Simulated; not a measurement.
# N2H4, r2SCAN: a self-consistent calculation at fixed positions

Program: an electronic-structure code (development build), plane waves with its own PAW datasets. The system is an isolated atom, molecule or cluster in a periodic box.

## Input

Lengths are in Å, energies in eV and positions fractional. Keys for the starting density, mixing and convergence are left out.

```yaml
crystal:
  lattice:
    - [10.507116, 0.0, 0.0]
    - [0.0, 10.810897, 0.0]
    - [0.0, 0.0, 10.910286]
  atoms:
    - { symbol: "N", position: [0.5018653, 0.42356177, 0.531008473] }
    - { symbol: "N", position: [0.464220215, 0.516458499, 0.445828376] }
    - { symbol: H, position: [0.574144951, 0.458852955, 0.580366833] }
    - { symbol: H, position: [0.425855049, 0.413888739, 0.589881653] }
    - { symbol: H, position: [0.547574104, 0.549949876, 0.410118347] }
    - { symbol: H, position: [0.426894315, 0.586111261, 0.49511648] }
kpoints:
  mp_grid: { grid: [1, 1, 1], shift: [0.0, 0.0, 0.0] }
magnetization:
  spin_polarized: false
scf:
  occupations: { method: fermi_dirac }
  lower_state_search: "off"
hamiltonian:
  pseudopotentials: { kind: paw }
  xc: r2scan
basis:
  ecutwfc: 500
```

## Result

- Free energy: -833.1136 eV per cell, -138.8523 eV per atom (its zero depends on the PAW datasets)
- Energy extrapolated to zero smearing: -833.1136 eV per cell
- Valence electrons: 14
- k-points at the start of the run: 1
- Spin: not polarised

Electrons near each atom are the smooth valence density's integral over a sphere (radii in Å: N 1.02, H 0.66). The spheres may overlap, only waves up to 11 Å⁻¹ are summed, and the values aren't ionic charges.

| Atom | Electrons |
|---|---|
| N 1 | 5.52 |
| N 2 | 5.52 |
| H 3 | 1.01 |
| H 4 | 0.95 |
| H 5 | 0.96 |
| H 6 | 1.01 |

Long-wave Fourier components of the smooth valence density, as its integral over the cell times exp(-iG·r), in electrons:

| h k l | d, Å | Re | Im |
|---|---|---|---|
| 0 0 1 | 10.910 | -12.8 | -0.43 |
| 0 1 0 | 10.811 | -12.6 | -1.87 |
| 1 0 0 | 10.507 | -13.1 | -1.23 |
| 0 1 1 | 7.679 | 12.5 | 2.30 |
| 0 1 -1 | 7.679 | 10.4 | 1.18 |
| 1 0 1 | 7.568 | 11.6 | 1.54 |
| 1 0 -1 | 7.568 | 12.3 | 0.72 |
| 1 1 0 | 7.535 | 11.9 | 2.93 |
| 1 -1 0 | 7.535 | 11.6 | -0.67 |
| 1 1 1 | 6.200 | -11.5 | -3.30 |
| 1 1 -1 | 6.200 | -10.3 | -2.14 |
| 1 -1 1 | 6.200 | -9.19 | 0.17 |
| 1 -1 -1 | 6.200 | -11.8 | 1.13 |
| 0 0 2 | 5.455 | 9.60 | 0.66 |

This state isn't known to be the ground state.
